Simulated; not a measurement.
# V2La2O8, r2SCAN +U: a self-consistent calculation at fixed positions

Program: an electronic-structure code (development build), plane waves with its own PAW datasets. The cell is a known structure type with other elements put in, at an estimated volume. It was generated, and needn't be a real material.

## Input

Lengths are in Å, energies in eV and positions fractional. Keys for the starting density, mixing and convergence are left out.

```yaml
crystal:
  lattice:
    - [-3.679312, 3.679312, 3.249195]
    - [3.679312, -3.679312, 3.249195]
    - [3.679312, 3.679312, -3.249195]
  atoms:
    - { symbol: V, position: [0.5, 0.5, 0.0] }
    - { symbol: V, position: [0.25, 0.75, 0.5] }
    - { symbol: La, position: [0.0, 0.0, 0.0] }
    - { symbol: La, position: [0.75, 0.25, 0.5] }
    - { symbol: O, position: [0.54, 0.35, 0.19] }
    - { symbol: O, position: [0.1, 0.41, 0.31] }
    - { symbol: O, position: [0.16, 0.35, 0.81] }
    - { symbol: O, position: [0.1, 0.79, 0.69] }
    - { symbol: O, position: [0.21, 0.9, 0.31] }
    - { symbol: O, position: [0.65, 0.46, 0.81] }
    - { symbol: O, position: [0.59, 0.9, 0.69] }
    - { symbol: O, position: [0.65, 0.84, 0.19] }
kpoints:
  mp_grid: { grid: [4, 4, 4], shift: [0.5, 0.5, 0.5] }
magnetization:
  spin_polarized: false
scf:
  occupations: { method: fermi_dirac, width: 0.1397 }
  lower_state_search: "off"
hamiltonian:
  pseudopotentials: { kind: paw }
  xc: r2scan
  hubbard:
    projectors: all-electron-ortho-atomic
    sites: [{ species: La, l: d, u_eff: 2.16 }]
basis:
  ecutwfc: 500
```

## Result

- Free energy: -22927.5497 eV per cell, -1910.6291 eV per atom (its zero depends on the PAW datasets)
- Energy extrapolated to zero smearing: -22927.5497 eV per cell
- Valence electrons: 96
- k-points at the start of the run: 11
- Spin: not polarised

Electrons near each atom are the smooth valence density's integral over a sphere (radii in Å: V 1.40, La 1.40, O 0.95). The spheres may overlap, only waves up to 11 Å⁻¹ are summed, and the values aren't ionic charges.

| Atom | Electrons |
|---|---|
| V 1 | 14.92 |
| V 2 | 14.92 |
| La 3 | 8.17 |
| La 4 | 8.17 |
| O 5 | 5.78 |
| O 6 | 5.78 |
| O 7 | 5.78 |
| O 8 | 5.78 |
| O 9 | 5.78 |
| O 10 | 5.78 |
| O 11 | 5.78 |
| O 12 | 5.78 |

Eigenvalues of the Hubbard occupation matrices (for one spin):

- La 3 5d: 0.09 0.14 0.14 0.14 0.18
- La 4 5d: 0.09 0.14 0.14 0.14 0.18

Long-wave Fourier components of the smooth valence density, as its integral over the cell times exp(-iG·r), in electrons:

| h k l | d, Å | Re | Im |
|---|---|---|---|
| 0 1 0 | 4.871 | -6.67 | 6.67 |
| 0 1 -1 | 4.871 | -6.67 | -6.67 |
| 1 0 0 | 4.871 | -6.67 | -6.67 |
| 1 0 -1 | 4.871 | -6.67 | 6.67 |
| 1 -1 1 | 3.679 | 34.4 | 0.00 |
| 1 -1 -1 | 3.679 | 34.4 | 0.00 |
| 0 1 1 | 2.936 | -10.2 | -10.2 |
| 0 1 -2 | 2.936 | -10.2 | 10.2 |
| 1 0 1 | 2.936 | -10.2 | 10.2 |
| 1 0 -2 | 2.936 | -10.2 | -10.2 |
| 1 -2 0 | 2.936 | -10.2 | 10.2 |
| 1 -2 1 | 2.936 | -10.2 | -10.2 |
| 2 -1 0 | 2.936 | -10.2 | 10.2 |
| 2 -1 -1 | 2.936 | -10.2 | -10.2 |

This state isn't known to be the ground state.
